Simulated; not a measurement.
# PV, PBE +U with spin-orbit coupling: a self-consistent calculation at fixed positions

Program: an electronic-structure code (development build), plane waves with its own PAW datasets. The cell is a known structure type with other elements put in, then strained and with its atoms displaced. It was generated, and needn't be a real material.

## Input

Lengths are in Å, energies in eV and positions fractional. Keys for the starting density, mixing and convergence are left out.

```yaml
crystal:
  lattice:
    - [-0.005512, 2.483755, 2.43274]
    - [2.384136, 0.026679, 2.400549]
    - [2.392982, 2.46041, 0.017833]
  atoms:
    - { symbol: P, position: [0.529624, 0.468751, 0.469233] }
    - { symbol: V, position: [0.987352, 0.046258, 0.005935], spin: 2, spin_axis: [0.69721, 0.71685, 0.0052] }
kpoints:
  mp_grid: { grid: [6, 6, 6], shift: [0.0, 0.0, 0.0] }
magnetization:
  noncollinear: true
  spin_orbit: true
scf:
  occupations: { method: gaussian, width: 0.0219 }
hamiltonian:
  pseudopotentials: { kind: paw_fr }
  xc: pbe
  hubbard:
    projectors: all-electron-ortho-atomic
    sites: [{ species: V, l: d, u_eff: 3.42 }]
basis:
  ecutwfc: 420
```

## Result

- Free energy: -3665.5604 eV per cell, -1832.7802 eV per atom (its zero depends on the PAW datasets)
- Energy extrapolated to zero smearing: -3665.5604 eV per cell
- Valence electrons: 18
- k-points at the start of the run: 216
- Spin: spinor wavefunctions
- Total spin moment of the cell: about (0.4, 0.6, -1.9) μB

Electrons near each atom are the smooth valence density's integral over a sphere (radii in Å: P 1.39, V 1.40). The spheres may overlap, only waves up to 11 Å⁻¹ are summed, and the values aren't ionic charges. The spin moments are the program's own, under a smooth weight round each atom that overlaps its neighbours', so an atom can show some of a neighbour's spin and they needn't add up to the total.

| Atom | Electrons | Spin moment (x, y, z), μB |
|---|---|---|
| P 1 | 5.12 | 0.00, 0.00, 0.00 |
| V 2 | 12.57 | 0.38, 0.58, -1.69 |

Eigenvalues of the Hubbard occupation matrices (spin and orbital together):

- V 2 3d: 0.09 0.09 0.10 0.25 0.29 0.30 0.46 0.54 0.91 0.92

Long-wave Fourier components of the smooth valence density, as the integral over the cell of the density times exp(-iG·r), in electrons:

| h k l | d, Å | Re | Im |
|---|---|---|---|
| 1 0 0 | 2.816 | 6.39 | 0.97 |
| 1 1 1 | 2.807 | 6.17 | -2.35 |
| 0 0 1 | 2.781 | 6.38 | -0.63 |
| 0 1 0 | 2.767 | 6.05 | -2.63 |
| 1 0 1 | 2.458 | 8.22 | 0.31 |
| 1 1 0 | 2.407 | 7.82 | -1.46 |
| 0 1 1 | 2.391 | 7.29 | -1.84 |
| 2 1 1 | 1.738 | 4.77 | -0.81 |
| 1 1 2 | 1.715 | 4.46 | -1.30 |
| 1 -1 0 | 1.713 | 4.32 | 1.67 |
| 0 1 -1 | 1.703 | 4.51 | -1.17 |
| 1 0 -1 | 1.702 | 4.49 | 0.54 |
| 1 2 1 | 1.692 | 3.89 | -2.35 |
| 2 0 1 | 1.484 | 3.96 | 0.46 |

This state isn't known to be the ground state.
